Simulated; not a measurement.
# YbS2Rb, r2SCAN: a self-consistent calculation at fixed positions

Program: an electronic-structure code (development build), plane waves with its own PAW datasets. The cell is a slab in vacuum. It was generated, and needn't be a real material.

## Input

Lengths are in Å, energies in eV and positions fractional. Keys for the starting density, mixing and convergence are left out.

```yaml
crystal:
  lattice:
    - [7.919942, 0.0, 0.0]
    - [-1.028919, 3.807182, 0.0]
    - [0.0, 0.0, 19.50405042]
  atoms:
    - { symbol: Yb, position: [0.464276, 0.537598, 0.43580691] }
    - { symbol: S, position: [0.636341, 0.612193, 0.56419309] }
    - { symbol: S, position: [0.272517, 0.965749, 0.47775747] }
    - { symbol: Rb, position: [0.969398, 0.275452, 0.51888376] }
kpoints:
  mp_grid: { grid: [3, 5, 1], shift: [0.0, 0.0, 0.0] }
magnetization:
  spin_polarized: false
scf:
  occupations: { method: fermi_dirac }
  lower_state_search: standard
hamiltonian:
  pseudopotentials: { kind: paw }
  xc: r2scan
efield:
  axis: 3
  dipole_correction: true
basis:
  ecutwfc: 500
```

## Result

- Free energy: -18898.4422 eV per cell, -4724.6105 eV per atom (its zero depends on the PAW datasets)
- Energy extrapolated to zero smearing: -18898.3411 eV per cell
- Valence electrons: 45
- k-points at the start of the run: 8
- Spin: not polarised

Electrons near each atom are the smooth valence density's integral over a sphere (radii in Å: Yb 1.40, S 1.32, Rb 1.40). The spheres may overlap, only waves up to 11 Å⁻¹ are summed, and the values aren't ionic charges.

| Atom | Electrons |
|---|---|
| Yb 1 | 22.05 |
| S 2 | 5.02 |
| S 3 | 5.36 |
| Rb 4 | 7.48 |

Long-wave Fourier components of the smooth valence density, as the integral over the cell of the density times exp(-iG·r), in electrons:

| h k l | d, Å | Re | Im |
|---|---|---|---|
| 0 0 1 | 19.504 | -41.8 | -6.60 |
| 0 0 2 | 9.752 | 33.2 | 11.9 |
| 1 0 0 | 7.646 | -18.4 | -4.88 |
| 1 0 1 | 7.118 | 11.8 | 12.5 |
| 1 0 -1 | 7.118 | 20.9 | -3.10 |
| 0 0 3 | 6.501 | -21.3 | -15.0 |
| 1 0 2 | 6.017 | -2.54 | -18.3 |
| 1 0 -2 | 6.017 | -18.7 | 10.0 |
| 1 0 3 | 4.953 | -7.14 | 21.3 |
| 1 0 -3 | 4.953 | 12.7 | -14.8 |
| 0 0 4 | 4.876 | 8.75 | 15.3 |
| 1 0 4 | 4.111 | 15.3 | -21.0 |
| 1 0 -4 | 4.111 | -4.63 | 16.8 |
| 0 0 5 | 3.901 | 2.05 | -13.0 |

This state isn't known to be the ground state.
